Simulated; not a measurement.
# Pb3U, PBE: a self-consistent calculation at fixed positions

Program: an electronic-structure code (development build), plane waves with its own PAW datasets. The cell matches entry 1522379 of the Crystallography Open Database, at 1.017 times its volume per atom.

## Input

Lengths are in Å, energies in eV and positions fractional. Keys for the starting density, mixing and convergence are left out.

```yaml
crystal:
  lattice:
    - [4.818363, 0.0, 0.0]
    - [0.0, 4.818363, 0.0]
    - [0.0, 0.0, 4.818363]
  atoms:
    - { symbol: Pb, position: [0.0, 0.5, 0.5] }
    - { symbol: Pb, position: [0.5, 0.0, 0.5] }
    - { symbol: Pb, position: [0.5, 0.5, 0.0] }
    - { symbol: U, position: [0.0, 0.0, 0.0] }
kpoints:
  mp_grid: { grid: [4, 4, 4], shift: [0.0, 0.0, 0.0] }
magnetization:
  spin_polarized: false
scf:
  occupations: { method: fermi_dirac, width: 0.0354 }
  lower_state_search: "off"
hamiltonian:
  pseudopotentials: { kind: paw }
  xc: pbe
basis:
  ecutwfc: 420
```

## Result

- Free energy: -49808.9701 eV per cell, -12452.2425 eV per atom (its zero depends on the PAW datasets)
- Energy extrapolated to zero smearing: -49808.9571 eV per cell
- Valence electrons: 56
- k-points at the start of the run: 10
- Spin: not polarised

Electrons near each atom are the smooth valence density's integral over a sphere (radii in Å: Pb 1.40, U 1.40). The spheres may overlap, only waves up to 11 Å⁻¹ are summed, and the values aren't ionic charges.

| Atom | Electrons |
|---|---|
| Pb 1 | 12.09 |
| Pb 2 | 12.09 |
| Pb 3 | 12.09 |
| U 4 | 10.82 |

Long-wave Fourier components of the smooth valence density, as the integral over the cell of the density times exp(-iG·r), in electrons:

| h k l | d, Å | Re | Im |
|---|---|---|---|
| 0 0 1 | 4.818 | -1.27 | 0.00 |
| 0 1 0 | 4.818 | -1.27 | 0.00 |
| 1 0 0 | 4.818 | -1.27 | 0.00 |
| 0 1 1 | 3.407 | -1.97 | 0.00 |
| 0 1 -1 | 3.407 | -1.97 | 0.00 |
| 1 0 1 | 3.407 | -1.97 | 0.00 |
| 1 0 -1 | 3.407 | -1.97 | 0.00 |
| 1 1 0 | 3.407 | -1.97 | 0.00 |
| 1 -1 0 | 3.407 | -1.97 | 0.00 |
| 1 1 1 | 2.782 | 25.4 | 0.00 |
| 1 1 -1 | 2.782 | 25.4 | 0.00 |
| 1 -1 1 | 2.782 | 25.4 | 0.00 |
| 1 -1 -1 | 2.782 | 25.4 | 0.00 |
| 0 0 2 | 2.409 | 20.7 | 0.00 |

This state isn't known to be the ground state.
